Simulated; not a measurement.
# CrF6Ni, PBEsol with spin-orbit coupling: a self-consistent calculation at fixed positions

Program: an electronic-structure code (development build), plane waves with its own PAW datasets. The cell is a known structure type with other elements put in, at an estimated volume. It was generated, and needn't be a real material.

## Input

Lengths are in Å, energies in eV and positions fractional. Keys for the starting density, mixing and convergence are left out.

```yaml
crystal:
  lattice:
    - [0.0, 3.962597, 3.962597]
    - [3.962597, 0.0, 3.962597]
    - [3.962597, 3.962597, 0.0]
  atoms:
    - { symbol: Cr, position: [0.5, 0.5, 0.5], spin: 3, spin_axis: [0.70711, 0.70711, 0.0] }
    - { symbol: F, position: [0.24318, 0.24318, 0.75682] }
    - { symbol: F, position: [0.75682, 0.75682, 0.24318] }
    - { symbol: F, position: [0.75682, 0.24318, 0.24318] }
    - { symbol: F, position: [0.24318, 0.75682, 0.75682] }
    - { symbol: F, position: [0.24318, 0.75682, 0.24318] }
    - { symbol: F, position: [0.75682, 0.24318, 0.75682] }
    - { symbol: Ni, position: [0.0, 0.0, 0.0], spin: 2, spin_axis: [0.70711, 0.70711, 0.0] }
kpoints:
  mp_grid: { grid: [4, 4, 4], shift: [0.0, 0.0, 0.0] }
magnetization:
  noncollinear: true
  spin_orbit: true
scf:
  occupations: { method: fermi_dirac }
hamiltonian:
  pseudopotentials: { kind: paw_fr }
  xc: pbesol
basis:
  ecutwfc: 420
```

## Result

- Free energy: -13955.9706 eV per cell, -1744.4963 eV per atom (its zero depends on the PAW datasets)
- Energy extrapolated to zero smearing: -13955.8446 eV per cell
- Valence electrons: 74
- k-points at the start of the run: 18
- Spin: spinor wavefunctions
- Total spin moment of the cell: about (3.5, 3.5, 0.0) μB

Electrons near each atom are the smooth valence density's integral over a sphere (radii in Å: Cr 1.40, F 0.96, Ni 1.38). The spheres may overlap, only waves up to 11 Å⁻¹ are summed, and the values aren't ionic charges. The spin moments are the program's own, under a smooth weight round each atom that overlaps its neighbours', so an atom can show some of a neighbour's spin and they needn't add up to the total.

| Atom | Electrons | Spin moment (x, y, z), μB |
|---|---|---|
| Cr 1 | 13.17 | 1.73, 1.73, 0.00 |
| F 2 | 6.66 | 0.16, 0.16, 0.00 |
| F 3 | 6.66 | 0.16, 0.16, 0.00 |
| F 4 | 6.66 | 0.16, 0.16, 0.00 |
| F 5 | 6.66 | 0.16, 0.16, 0.00 |
| F 6 | 6.66 | 0.16, 0.16, 0.00 |
| F 7 | 6.66 | 0.16, 0.16, 0.00 |
| Ni 8 | 17.95 | 1.24, 1.24, 0.00 |

Long-wave Fourier components of the smooth valence density, as the integral over the cell of the density times exp(-iG·r), in electrons:

| h k l | d, Å | Re | Im |
|---|---|---|---|
| 0 0 1 | 4.576 | 5.86 | 0.00 |
| 0 1 0 | 4.576 | 5.86 | 0.00 |
| 1 0 0 | 4.576 | 5.86 | 0.00 |
| 1 1 1 | 4.576 | 5.86 | 0.00 |
| 0 1 1 | 3.963 | 37.4 | 0.00 |
| 1 0 1 | 3.963 | 37.4 | 0.00 |
| 1 1 0 | 3.963 | 37.4 | 0.00 |
| 0 1 -1 | 2.802 | 11.1 | 0.00 |
| 1 0 -1 | 2.802 | 11.1 | 0.00 |
| 1 1 2 | 2.802 | 11.1 | 0.00 |
| 1 2 1 | 2.802 | 11.1 | 0.00 |
| 1 -1 0 | 2.802 | 11.1 | 0.00 |
| 2 1 1 | 2.802 | 11.1 | 0.00 |
| 0 1 2 | 2.389 | 3.62 | 0.00 |

This state isn't known to be the ground state.
